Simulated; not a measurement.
# Cu4Bi4S8, PBE: a self-consistent calculation at fixed positions

Program: an electronic-structure code (development build), plane waves with its own PAW datasets. The cell matches entry 9003581 of the Crystallography Open Database, at 1.047 times its volume per atom.

## Input

Lengths are in Å, energies in eV and positions fractional. Keys for the starting density, mixing and convergence are left out.

```yaml
crystal:
  lattice:
    - [6.227788, 0.0, 0.0]
    - [0.0, 3.9709, 0.0]
    - [0.0, 0.0, 14.770437]
  atoms:
    - { symbol: Cu, position: [0.7508, 0.75, 0.1721] }
    - { symbol: Cu, position: [0.7492, 0.25, 0.6721] }
    - { symbol: Cu, position: [0.2508, 0.75, 0.3279] }
    - { symbol: Cu, position: [0.2492, 0.25, 0.8279] }
    - { symbol: Bi, position: [0.2315, 0.25, 0.06294] }
    - { symbol: Bi, position: [0.2685, 0.75, 0.56294] }
    - { symbol: Bi, position: [0.7315, 0.25, 0.43706] }
    - { symbol: Bi, position: [0.7685, 0.75, 0.93706] }
    - { symbol: S, position: [0.6353, 0.25, 0.0976] }
    - { symbol: S, position: [0.8647, 0.75, 0.5976] }
    - { symbol: S, position: [0.1353, 0.25, 0.4024] }
    - { symbol: S, position: [0.3647, 0.75, 0.9024] }
    - { symbol: S, position: [0.1261, 0.75, 0.1774] }
    - { symbol: S, position: [0.3739, 0.25, 0.6774] }
    - { symbol: S, position: [0.6261, 0.75, 0.3226] }
    - { symbol: S, position: [0.8739, 0.25, 0.8226] }
kpoints:
  mp_grid: { grid: [3, 5, 2], shift: [0.5, 0.5, 0.0] }
magnetization:
  spin_polarized: false
scf:
  occupations: { method: fermi_dirac }
  lower_state_search: "off"
hamiltonian:
  pseudopotentials: { kind: paw }
  xc: pbe
basis:
  ecutwfc: 420
```

## Result

- Free energy: -83307.9233 eV per cell, -5206.7452 eV per atom (its zero depends on the PAW datasets)
- Energy extrapolated to zero smearing: -83307.9148 eV per cell
- Valence electrons: 184
- k-points at the start of the run: 12
- Spin: not polarised

Electrons near each atom are the smooth valence density's integral over a sphere (radii in Å: Cu 1.40, Bi 1.40, S 1.32). The spheres may overlap, only waves up to 11 Å⁻¹ are summed, and the values aren't ionic charges.

| Atom | Electrons |
|---|---|
| Cu 1 | 18.57 |
| Cu 2 | 18.57 |
| Cu 3 | 18.57 |
| Cu 4 | 18.57 |
| Bi 5 | 12.70 |
| Bi 6 | 12.70 |
| Bi 7 | 12.70 |
| Bi 8 | 12.70 |
| S 9 | 5.33 |
| S 10 | 5.33 |
| S 11 | 5.33 |
| S 12 | 5.33 |
| S 13 | 5.33 |
| S 14 | 5.33 |
| S 15 | 5.33 |
| S 16 | 5.33 |

Long-wave Fourier components of the smooth valence density, as its integral over the cell times exp(-iG·r), in electrons:

| h k l | d, Å | Re | Im |
|---|---|---|---|
| 0 0 2 | 7.385 | -9.18 | 0.00 |
| 1 0 1 | 5.739 | 0.84 | 0.00 |
| 1 0 -1 | 5.739 | 0.84 | 0.00 |
| 1 0 2 | 4.761 | 27.2 | 0.00 |
| 1 0 -2 | 4.761 | -27.2 | 0.00 |
| 1 0 3 | 3.862 | -6.09 | 0.00 |
| 1 0 -3 | 3.862 | -6.09 | 0.00 |
| 0 1 1 | 3.835 | 46.1 | 0.00 |
| 0 1 -1 | 3.835 | -46.1 | 0.00 |
| 0 0 4 | 3.693 | -38.5 | 0.00 |
| 1 1 1 | 3.265 | -48.5 | 0.00 |
| 1 1 -1 | 3.265 | -48.5 | 0.00 |
| 1 -1 1 | 3.265 | 48.5 | 0.00 |
| 1 -1 -1 | 3.265 | 48.5 | 0.00 |

This state isn't known to be the ground state.
